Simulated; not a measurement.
# Lu2I2O2, a composed functional: a self-consistent calculation at fixed positions

Program: an electronic-structure code (development build), plane waves with its own PAW datasets. The cell is strained, with displaced atoms. It was generated, and needn't be a real material.

## Input

Lengths are in Å, energies in eV and positions fractional. Keys for the starting density, mixing and convergence are left out.

```yaml
crystal:
  lattice:
    - [3.845091, 0.01955, 0.026268]
    - [0.01955, 3.835543, 0.004704]
    - [0.062558, 0.011202, 9.082364]
  atoms:
    - { symbol: Lu, position: [0.795253, 0.74103, 0.401502] }
    - { symbol: Lu, position: [0.24733, 0.250481, 0.61168] }
    - { symbol: I, position: [0.246178, 0.252595, 0.174746] }
    - { symbol: I, position: [0.774173, 0.718977, 0.825667] }
    - { symbol: O, position: [0.733244, 0.242013, 0.499982] }
    - { symbol: O, position: [0.27078, 0.741982, 0.501244] }
kpoints:
  mp_grid: { grid: [3, 3, 1], shift: [0, 0, 0] }
magnetization:
  spin_polarized: false
scf:
  occupations: { method: fermi_dirac }
hamiltonian:
  pseudopotentials: { kind: paw }
  xc: { exchange: pbe, correlation: pbe, exx: { coeff: 0.316 } }
total_charge: 2
basis:
  ecutwfc: 420
```

## Result

The hybrid ran on the mesh above. Its free energy and density were then corrected to a 5×5×2 mesh, by adding the change that a PBE run showed between the two meshes.

- Free energy: -45657.7351 eV per cell, -7609.6225 eV per atom (its zero depends on the PAW datasets)
- Valence electrons: 94
- k-points at the start of the run: 5
- Spin: not polarised

Electrons near each atom are the smooth valence density's integral over a sphere (radii in Å: Lu 1.40, I 1.40, O 0.95). The spheres may overlap, only waves up to 11 Å⁻¹ are summed, and the values aren't ionic charges.

| Atom | Electrons |
|---|---|
| Lu 1 | 23.11 |
| Lu 2 | 22.99 |
| I 3 | 14.70 |
| I 4 | 14.75 |
| O 5 | 5.83 |
| O 6 | 5.84 |

Long-wave Fourier components of the smooth valence density, as its integral over the cell times exp(-iG·r), in electrons:

| h k l | d, Å | Re | Im |
|---|---|---|---|
| 0 0 1 | 9.082 | -34.6 | 1.58 |
| 0 0 2 | 4.541 | 6.03 | -0.86 |
| 1 0 0 | 3.845 | 6.68 | -0.89 |
| 0 1 0 | 3.835 | -3.69 | -0.20 |
| 1 0 1 | 3.558 | -0.13 | -1.95 |
| 0 1 1 | 3.536 | 2.56 | -2.22 |
| 0 1 -1 | 3.530 | -2.92 | 0.25 |
| 1 0 -1 | 3.523 | -4.82 | 1.16 |
| 0 0 3 | 3.027 | -15.2 | -1.56 |
| 1 0 2 | 2.954 | -48.8 | 7.91 |
| 0 1 2 | 2.933 | -47.5 | 0.58 |
| 0 1 -2 | 2.927 | 49.3 | 5.11 |
| 1 0 -2 | 2.915 | 47.3 | -2.60 |
| 1 1 0 | 2.729 | -41.9 | 3.30 |

This state isn't known to be the ground state.
